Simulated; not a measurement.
# RbBi2, r2SCANh: a self-consistent calculation at fixed positions

Program: an electronic-structure code (development build), plane waves with its own PAW datasets. The cell is a known structure type with other elements put in, then strained and with its atoms displaced. It was generated, and needn't be a real material.

## Input

Lengths are in Å, energies in eV and positions fractional. Keys for the starting density, mixing and convergence are left out.

```yaml
crystal:
  lattice:
    - [4.594352, -0.013309, 0.000784]
    - [-2.308702, 4.031764, 0.021415]
    - [0.008933, -2.643297, 7.217807]
  atoms:
    - { symbol: Rb, position: [0.008465, 0.976323, 0.990536] }
    - { symbol: Bi, position: [0.291556, 0.459296, 0.748992] }
    - { symbol: Bi, position: [0.738262, 0.538745, 0.273585] }
kpoints:
  mp_grid: { grid: [3, 3, 2], shift: [0, 0, 0] }
magnetization:
  spin_polarized: false
scf:
  occupations: { method: fermi_dirac }
hamiltonian:
  pseudopotentials: { kind: paw }
  xc: r2scanh
basis:
  ecutwfc: 500
```

## Result

The hybrid ran on the mesh above. Its free energy and density were then corrected to a 5×5×3 mesh, by adding the change that an r2SCAN run showed between the two meshes.

- Free energy: -28094.4308 eV per cell, -9364.8103 eV per atom (its zero depends on the PAW datasets)
- Valence electrons: 39
- k-points at the start of the run: 10
- Spin: not polarised

Electrons near each atom are the smooth valence density's integral over a sphere (radii in Å: Rb 1.40, Bi 1.40). The spheres may overlap, only waves up to 11 Å⁻¹ are summed, and the values aren't ionic charges.

| Atom | Electrons |
|---|---|
| Rb 1 | 7.58 |
| Bi 2 | 12.72 |
| Bi 3 | 12.67 |

Long-wave Fourier components of the smooth valence density, as its integral over the cell times exp(-iG·r), in electrons:

| h k l | d, Å | Re | Im |
|---|---|---|---|
| 0 0 1 | 7.232 | 5.48 | 0.61 |
| 0 1 -1 | 3.950 | 1.95 | 0.23 |
| 1 -1 0 | 3.937 | 13.4 | -1.91 |
| 1 0 0 | 3.919 | 2.04 | 0.01 |
| 0 1 0 | 3.787 | -13.5 | 0.67 |
| 1 -1 1 | 3.747 | -12.6 | 2.33 |
| 1 0 -1 | 3.730 | -13.4 | -0.16 |
| 0 0 2 | 3.616 | -13.3 | 3.22 |
| 1 -1 -1 | 3.227 | 19.2 | -1.58 |
| 1 0 1 | 3.218 | 21.0 | -2.74 |
| 0 1 -2 | 3.215 | 21.1 | 2.62 |
| 0 1 1 | 2.967 | 8.86 | 0.52 |
| 1 -1 2 | 2.934 | 0.16 | 0.60 |
| 1 0 -2 | 2.925 | 8.67 | -0.46 |

This state isn't known to be the ground state.
